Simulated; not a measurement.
# Pb2Ag2Br2O2, LDA with spin-orbit coupling: a self-consistent calculation at fixed positions

Program: an electronic-structure code (development build), plane waves with its own PAW datasets. The cell matches entry 1509154 of the Crystallography Open Database, at 0.971 times its volume per atom.

## Input

Lengths are in Å, energies in eV and positions fractional. Keys for the starting density, mixing and convergence are left out.

```yaml
crystal:
  lattice:
    - [3.941682, 0.0, 0.0]
    - [0.0, 3.941682, 0.0]
    - [0.0, 0.0, 10.960669]
  atoms:
    - { symbol: Pb, position: [0.25, 0.25, 0.8912] }
    - { symbol: Pb, position: [0.75, 0.75, 0.1088] }
    - { symbol: Ag, position: [0.25, 0.25, 0.3447] }
    - { symbol: Ag, position: [0.75, 0.75, 0.6553] }
    - { symbol: Br, position: [0.25, 0.25, 0.596] }
    - { symbol: Br, position: [0.75, 0.75, 0.404] }
    - { symbol: O, position: [0.75, 0.25, 0.0] }
    - { symbol: O, position: [0.25, 0.75, 0.0] }
kpoints:
  mp_grid: { grid: [5, 5, 2], shift: [0.5, 0.5, 0.5] }
magnetization:
  noncollinear: true
  spin_orbit: true
scf:
  occupations: { method: fermi_dirac }
hamiltonian:
  pseudopotentials: { kind: paw_fr }
  xc: lda
basis:
  ecutwfc: 420
```

## Result

- Free energy: -44696.5429 eV per cell, -5587.0679 eV per atom (its zero depends on the PAW datasets)
- Energy extrapolated to zero smearing: -44696.5418 eV per cell
- Valence electrons: 92
- k-points at the start of the run: 6
- Spin: spinor wavefunctions, with every site's spin moment under 0.01 μB

Electrons near each atom are the smooth valence density's integral over a sphere (radii in Å: Pb 1.40, Ag 1.40, Br 1.40, O 0.95). The spheres may overlap, only waves up to 11 Å⁻¹ are summed, and the values aren't ionic charges.

| Atom | Electrons |
|---|---|
| Pb 1 | 12.05 |
| Pb 2 | 12.05 |
| Ag 3 | 17.88 |
| Ag 4 | 17.88 |
| Br 5 | 6.07 |
| Br 6 | 6.07 |
| O 7 | 5.60 |
| O 8 | 5.60 |

Long-wave Fourier components of the smooth valence density, as its integral over the cell times exp(-iG·r), in electrons:

| h k l | d, Å | Re | Im |
|---|---|---|---|
| 0 0 1 | 10.961 | 0.92 | 0.00 |
| 0 0 2 | 5.480 | 7.18 | 0.00 |
| 0 1 1 | 3.709 | -7.80 | 0.00 |
| 0 1 -1 | 3.709 | 7.80 | 0.00 |
| 1 0 1 | 3.709 | -7.80 | 0.00 |
| 1 0 -1 | 3.709 | 7.80 | 0.00 |
| 0 0 3 | 3.654 | 31.3 | 0.00 |
| 0 1 2 | 3.200 | 34.2 | 0.00 |
| 0 1 -2 | 3.200 | -34.2 | 0.00 |
| 1 0 2 | 3.200 | 34.2 | 0.00 |
| 1 0 -2 | 3.200 | -34.2 | 0.00 |
| 1 1 0 | 2.787 | -34.1 | 0.00 |
| 1 -1 0 | 2.787 | 34.1 | 0.00 |
| 0 0 4 | 2.740 | -24.7 | 0.00 |

This state isn't known to be the ground state.
